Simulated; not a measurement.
# Pb4O2F2Br2, HSE06: a self-consistent calculation at fixed positions

Program: an electronic-structure code (development build), plane waves with its own PAW datasets. The cell is a known structure type with other elements put in, then strained and with its atoms displaced. It was generated, and needn't be a real material.

## Input

Lengths are in Å, energies in eV and positions fractional. Keys for the starting density, mixing and convergence are left out.

```yaml
crystal:
  lattice:
    - [-5.858019, -0.038869, -0.040077]
    - [-0.038869, -5.950161, -0.038448]
    - [0.063364, 3.017225, 6.410359]
  atoms:
    - { symbol: Pb, position: [0.769618, 0.883634, 0.300211] }
    - { symbol: Pb, position: [0.218695, 0.370022, 0.277116] }
    - { symbol: Pb, position: [0.785799, 0.580689, 0.70317] }
    - { symbol: Pb, position: [0.190118, 0.126193, 0.711815] }
    - { symbol: O, position: [0.001278, 0.222516, 0.478411] }
    - { symbol: O, position: [0.003413, 0.779901, 0.501914] }
    - { symbol: F, position: [0.52273, 0.272246, 0.502976] }
    - { symbol: F, position: [0.492557, 0.761218, 0.503196] }
    - { symbol: Br, position: [0.772901, 0.238977, 0.003151] }
    - { symbol: Br, position: [0.229163, 0.747693, 0.007] }
kpoints:
  mp_grid: { grid: [2, 2, 2], shift: [0, 0, 0] }
magnetization:
  spin_polarized: false
scf:
  occupations: { method: gaussian, width: 0.0226 }
hamiltonian:
  pseudopotentials: { kind: paw }
  xc: hse06
basis:
  ecutwfc: 420
```

## Result

The hybrid ran on the mesh above. Its free energy and density were then corrected to a 3×4×3 mesh, by adding the change that a PBE run showed between the two meshes.

- Free energy: -55964.5419 eV per cell, -5596.4542 eV per atom (its zero depends on the PAW datasets)
- Valence electrons: 96
- k-points at the start of the run: 8
- Spin: not polarised

Electrons near each atom are the smooth valence density's integral over a sphere (radii in Å: Pb 1.40, O 0.95, F 0.96, Br 1.40). The spheres may overlap, only waves up to 11 Å⁻¹ are summed, and the values aren't ionic charges.

| Atom | Electrons |
|---|---|
| Pb 1 | 11.87 |
| Pb 2 | 11.74 |
| Pb 3 | 11.77 |
| Pb 4 | 11.89 |
| O 5 | 5.67 |
| O 6 | 5.64 |
| F 7 | 6.72 |
| F 8 | 6.69 |
| Br 9 | 6.09 |
| Br 10 | 6.09 |

Long-wave Fourier components of the smooth valence density, as its integral over the cell times exp(-iG·r), in electrons:

| h k l | d, Å | Re | Im |
|---|---|---|---|
| 0 0 1 | 6.390 | -25.0 | -0.91 |
| 1 0 0 | 5.857 | 9.97 | 1.07 |
| 0 1 -1 | 5.420 | -2.52 | 1.48 |
| 0 1 0 | 5.367 | 0.67 | -2.99 |
| 1 0 -1 | 4.347 | 1.55 | -4.11 |
| 1 0 1 | 4.289 | 0.44 | -0.82 |
| 1 1 -1 | 4.014 | -15.9 | -1.48 |
| 1 1 0 | 3.969 | -11.4 | -2.85 |
| 1 -1 0 | 3.945 | 16.4 | 1.49 |
| 1 -1 1 | 3.944 | 11.0 | -0.25 |
| 0 1 -2 | 3.485 | 2.85 | 0.04 |
| 0 1 1 | 3.443 | -0.74 | -2.31 |
| 0 0 2 | 3.195 | -0.45 | -0.40 |
| 1 1 -2 | 3.020 | 35.1 | 2.76 |

This state isn't known to be the ground state.
